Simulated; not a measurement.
# Fe2In4S8, PBE: a self-consistent calculation at fixed positions

Program: an electronic-structure code (development build), plane waves with its own PAW datasets. The cell is strained, with displaced atoms. It was generated, and needn't be a real material.

## Input

Lengths are in Å, energies in eV and positions fractional. Keys for the starting density, mixing and convergence are left out.

```yaml
crystal:
  lattice:
    - [0.014612, 5.502985, 5.30533]
    - [5.448623, 0.036848, 5.283095]
    - [5.449545, 5.481671, 0.035926]
  atoms:
    - { symbol: Fe, position: [0.014726, 0.014205, 0.983912] }
    - { symbol: Fe, position: [0.260995, 0.257481, 0.238296] }
    - { symbol: In, position: [0.618133, 0.631008, 0.630603] }
    - { symbol: In, position: [0.11699, 0.59824, 0.642509] }
    - { symbol: In, position: [0.620813, 0.638646, 0.108644] }
    - { symbol: In, position: [0.611531, 0.140857, 0.619414] }
    - { symbol: S, position: [0.398027, 0.35716, 0.397509] }
    - { symbol: S, position: [0.412072, 0.840643, 0.865923] }
    - { symbol: S, position: [0.404504, 0.381266, 0.852441] }
    - { symbol: S, position: [0.878509, 0.404703, 0.826879] }
    - { symbol: S, position: [0.843795, 0.375809, 0.390058] }
    - { symbol: S, position: [0.856684, 0.887448, 0.851031] }
    - { symbol: S, position: [0.384399, 0.854903, 0.387255] }
    - { symbol: S, position: [0.872046, 0.848614, 0.415326] }
kpoints:
  mp_grid: { grid: [3, 3, 3], shift: [0.5, 0.5, 0.0] }
magnetization:
  spin_polarized: false
scf:
  occupations: { method: fermi_dirac }
  lower_state_search: "off"
hamiltonian:
  pseudopotentials: { kind: paw }
  xc: pbe
basis:
  ecutwfc: 420
```

## Result

- Free energy: -38569.3570 eV per cell, -2754.9541 eV per atom (its zero depends on the PAW datasets)
- Energy extrapolated to zero smearing: -38569.0210 eV per cell
- Valence electrons: 132
- k-points at the start of the run: 14
- Spin: not polarised

Electrons near each atom are the smooth valence density's integral over a sphere (radii in Å: Fe 1.40, In 1.40, S 1.32). The spheres may overlap, only waves up to 11 Å⁻¹ are summed, and the values aren't ionic charges.

| Atom | Electrons |
|---|---|
| Fe 1 | 15.06 |
| Fe 2 | 15.14 |
| In 3 | 11.64 |
| In 4 | 11.52 |
| In 5 | 11.41 |
| In 6 | 11.57 |
| S 7 | 5.37 |
| S 8 | 5.42 |
| S 9 | 5.37 |
| S 10 | 5.46 |
| S 11 | 5.29 |
| S 12 | 5.28 |
| S 13 | 5.25 |
| S 14 | 5.31 |

Long-wave Fourier components of the smooth valence density, as its integral over the cell times exp(-iG·r), in electrons:

| h k l | d, Å | Re | Im |
|---|---|---|---|
| 1 1 1 | 6.264 | -0.02 | -4.86 |
| 1 0 0 | 6.241 | -6.09 | 2.42 |
| 0 0 1 | 6.207 | -2.84 | 8.42 |
| 0 1 0 | 6.207 | -4.83 | 0.49 |
| 1 0 1 | 5.474 | -1.61 | -0.31 |
| 0 1 1 | 5.442 | 0.18 | -0.32 |
| 1 1 0 | 5.276 | -2.51 | -1.14 |
| 1 1 2 | 3.865 | 25.9 | 2.79 |
| 1 -1 0 | 3.854 | 25.9 | 0.44 |
| 2 1 1 | 3.819 | 25.6 | -5.05 |
| 1 2 1 | 3.793 | 24.7 | 1.01 |
| 1 0 -1 | 3.783 | 25.4 | -4.91 |
| 0 1 -1 | 3.778 | 25.5 | 2.50 |
| 2 1 2 | 3.301 | 22.9 | -23.6 |

This state isn't known to be the ground state.
